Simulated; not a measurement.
# C2Cl2O4Pb2, r2SCAN: a self-consistent calculation at fixed positions

Program: an electronic-structure code (development build), plane waves with its own PAW datasets. The cell is a slab in vacuum. It was generated, and needn't be a real material.

## Input

Lengths are in Å, energies in eV and positions fractional. Keys for the starting density, mixing and convergence are left out.

```yaml
crystal:
  lattice:
    - [4.179287, 0.0, 0.0]
    - [0.35651, -8.951577, 0.0]
    - [0.0, 0.0, 19.54785694]
  atoms:
    - { symbol: C, position: [0.603683, 0.527585, 0.47127619] }
    - { symbol: C, position: [0.348522, 0.534315, 0.5308609] }
    - { symbol: Cl, position: [0.268732, 0.889557, 0.44765972] }
    - { symbol: Cl, position: [0.695249, 0.159469, 0.55239364] }
    - { symbol: O, position: [0.771788, 0.630013, 0.45952089] }
    - { symbol: O, position: [0.661798, 0.399704, 0.43483028] }
    - { symbol: O, position: [0.181774, 0.420933, 0.54000143] }
    - { symbol: O, position: [0.297377, 0.653438, 0.56516973] }
    - { symbol: Pb, position: [0.746943, 0.816904, 0.5600753] }
    - { symbol: Pb, position: [0.219658, 0.233846, 0.43887982] }
kpoints:
  mp_grid: { grid: [4, 2, 1], shift: [0.0, 0.5, 0.0] }
magnetization:
  spin_polarized: false
scf:
  occupations: { method: fermi_dirac, width: 0.1107 }
  lower_state_search: "off"
hamiltonian:
  pseudopotentials: { kind: paw }
  xc: r2scan
efield:
  axis: 3
  dipole_correction: true
basis:
  ecutwfc: 500
```

## Result

- Free energy: -28787.0241 eV per cell, -2878.7024 eV per atom (its zero depends on the PAW datasets)
- Energy extrapolated to zero smearing: -28787.0241 eV per cell
- Valence electrons: 74
- k-points at the start of the run: 4
- Spin: not polarised

Electrons near each atom are the smooth valence density's integral over a sphere (radii in Å: C 1.06, Cl 1.28, O 0.95, Pb 1.40). The spheres may overlap, only waves up to 11 Å⁻¹ are summed, and the values aren't ionic charges.

| Atom | Electrons |
|---|---|
| C 1 | 5.43 |
| C 2 | 5.46 |
| Cl 3 | 6.16 |
| Cl 4 | 6.16 |
| O 5 | 6.02 |
| O 6 | 5.84 |
| O 7 | 5.91 |
| O 8 | 5.96 |
| Pb 9 | 11.71 |
| Pb 10 | 11.71 |

Long-wave Fourier components of the smooth valence density, as its integral over the cell times exp(-iG·r), in electrons:

| h k l | d, Å | Re | Im |
|---|---|---|---|
| 0 0 1 | 19.548 | -68.8 | -0.05 |
| 0 0 2 | 9.774 | 54.4 | 0.07 |
| 0 1 0 | 8.952 | -9.36 | 1.83 |
| 0 1 1 | 8.139 | 2.14 | -0.68 |
| 0 1 -1 | 8.139 | 16.2 | -2.94 |
| 0 1 2 | 6.601 | 3.74 | -0.23 |
| 0 1 -2 | 6.601 | -20.8 | 3.71 |
| 0 0 3 | 6.516 | -34.4 | -0.02 |
| 0 1 3 | 5.268 | -7.12 | 0.75 |
| 0 1 -3 | 5.268 | 21.9 | -3.93 |
| 0 0 4 | 4.887 | 13.1 | -0.07 |
| 0 2 0 | 4.476 | -10.1 | 2.95 |
| 0 2 1 | 4.363 | 10.2 | -2.97 |
| 0 2 -1 | 4.363 | 7.49 | -2.17 |

This state isn't known to be the ground state.
